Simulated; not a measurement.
# Ru2Al2, a composed functional: a self-consistent calculation at fixed positions

Program: an electronic-structure code (development build), plane waves with its own PAW datasets. The cell is strained, with displaced atoms. It was generated, and needn't be a real material.

## Input

Lengths are in Å, energies in eV and positions fractional. Keys for the starting density, mixing and convergence are left out.

```yaml
crystal:
  lattice:
    - [5.831979, 0.002315, 0.04199]
    - [0.001157, 3.000988, 0.020425]
    - [0.020995, 0.020425, 3.018528]
  atoms:
    - { symbol: Ru, position: [0.239915, 0.47613, 0.518234], spin: 2.0 }
    - { symbol: Ru, position: [0.77361, 0.511308, 0.540012], spin: 2.0 }
    - { symbol: Al, position: [0.011605, 0.015201, 0.049348] }
    - { symbol: Al, position: [0.492403, 0.973799, 0.981497] }
kpoints:
  mp_grid: { grid: [2, 4, 4], shift: [0, 0, 0] }
magnetization:
  spin_polarized: true
scf:
  occupations: { method: fermi_dirac }
hamiltonian:
  pseudopotentials: { kind: paw }
  xc: { preset: r2scan0, exx: 0.199 }
basis:
  ecutwfc: 500
```

## Result

The hybrid ran on the mesh above. Its free energy and density were then corrected to a 3×6×6 mesh, by adding the change that an r2SCAN run showed between the two meshes.

- Free energy: -12862.3080 eV per cell, -3215.5770 eV per atom (its zero depends on the PAW datasets)
- Valence electrons: 38
- k-points at the start of the run: 20
- Spin: collinear
- Total spin moment of the cell: about 0.3 μB

Electrons near each atom are the smooth valence density's integral over a sphere (radii in Å: Ru 1.40, Al 1.40). The spheres may overlap, only waves up to 11 Å⁻¹ are summed, and the values aren't ionic charges. The spin moments are the program's own, from other spheres that don't overlap.

| Atom | Electrons | Spin moment, μB |
|---|---|---|
| Ru 1 | 15.57 | 0.10 |
| Ru 2 | 15.43 | 0.25 |
| Al 3 | 2.90 | -0.01 |
| Al 4 | 2.53 | -0.01 |

Long-wave Fourier components of the smooth valence density, as its integral over the cell times exp(-iG·r), in electrons:

| h k l | d, Å | Re | Im |
|---|---|---|---|
| 1 0 0 | 5.832 | 2.96 | -0.36 |
| 0 0 1 | 3.018 | -18.1 | 3.46 |
| 0 1 0 | 3.001 | -18.2 | -0.74 |
| 2 0 0 | 2.916 | -17.5 | 1.56 |
| 1 0 1 | 2.696 | -2.96 | 0.50 |
| 1 1 0 | 2.669 | -3.70 | -0.10 |
| 1 -1 0 | 2.667 | 0.12 | 0.06 |
| 1 0 -1 | 2.665 | -0.62 | 0.04 |
| 0 1 1 | 2.143 | 12.3 | -1.79 |
| 0 1 -1 | 2.114 | 12.0 | 2.73 |
| 2 0 1 | 2.112 | 11.4 | -3.16 |
| 2 1 0 | 2.092 | 11.5 | -0.53 |
| 2 -1 0 | 2.091 | 11.9 | -1.50 |
| 2 0 -1 | 2.082 | 11.8 | 1.17 |

This state isn't known to be the ground state.
